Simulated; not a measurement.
# Ti2O4, a composed functional: a self-consistent calculation at fixed positions

Program: an electronic-structure code (development build), plane waves with its own PAW datasets. The cell is strained, with displaced atoms. It was generated, and needn't be a real material.

## Input

Lengths are in Å, energies in eV and positions fractional. Keys for the starting density, mixing and convergence are left out.

```yaml
crystal:
  lattice:
    - [-1.93352736, 1.84672752, 4.64357954]
    - [1.81360995, -1.87332617, 4.60648754]
    - [1.95369781, 1.89349662, -4.65415187]
  atoms:
    - { symbol: Ti, position: [0.01754747, 0.012013, 0.02733689], spin: 1.0 }
    - { symbol: Ti, position: [0.73857759, 0.24587447, 0.47833443], spin: 1.0 }
    - { symbol: O, position: [0.16827358, 0.18604269, 0.99481335], spin: 0.0 }
    - { symbol: O, position: [0.92875348, 0.42720717, 0.50219775], spin: 0.0 }
    - { symbol: O, position: [0.56407129, 0.07574678, 0.4966007], spin: 0.0 }
    - { symbol: O, position: [0.81986713, 0.8129991, 0.99466419], spin: 0.0 }
kpoints:
  mp_grid: { grid: [5, 5, 7], shift: [0.0, 0.0, 0.0] }
magnetization:
  spin_polarized: true
scf:
  occupations: { method: tetrahedron }
hamiltonian:
  pseudopotentials: { kind: paw }
  xc: { exchange: { b88: 0.23, slater: 0.77 }, correlation: pbe }
basis:
  ecutwfc: 420
```

## Result

- Free energy: -7103.1497 eV per cell, -1183.8583 eV per atom (its zero depends on the PAW datasets)
- Valence electrons: 48
- k-points at the start of the run: 88
- Spin: collinear, with every site's spin moment under 0.01 μB

Electrons near each atom are the smooth valence density's integral over a sphere (radii in Å: Ti 1.40, O 0.95). The spheres may overlap, only waves up to 11 Å⁻¹ are summed, and the values aren't ionic charges.

| Atom | Electrons |
|---|---|
| Ti 1 | 13.40 |
| Ti 2 | 13.62 |
| O 3 | 5.91 |
| O 4 | 5.96 |
| O 5 | 5.90 |
| O 6 | 5.89 |

Long-wave Fourier components of the smooth valence density, as its integral over the cell times exp(-iG·r), in electrons:

| h k l | d, Å | Re | Im |
|---|---|---|---|
| 1 1 -1 | 4.624 | -0.29 | 0.24 |
| 1 0 -1 | 3.520 | 12.1 | -11.7 |
| 0 1 -1 | 3.474 | 12.6 | 13.1 |
| 1 0 0 | 3.461 | 11.7 | 11.2 |
| 0 1 0 | 3.457 | 11.9 | -12.9 |
| 0 0 1 | 2.668 | -0.04 | -1.78 |
| 1 -1 0 | 2.640 | -0.02 | -0.53 |
| 2 1 -2 | 2.416 | -0.69 | -1.33 |
| 1 2 -2 | 2.385 | -2.19 | 2.24 |
| 2 1 -1 | 2.372 | -1.57 | 0.40 |
| 1 2 -1 | 2.356 | -1.24 | -2.08 |
| 1 1 -2 | 2.333 | 2.32 | 0.01 |
| 2 2 -2 | 2.312 | 8.07 | -0.64 |
| 2 0 -1 | 2.307 | 2.53 | -0.61 |

This state isn't known to be the ground state.
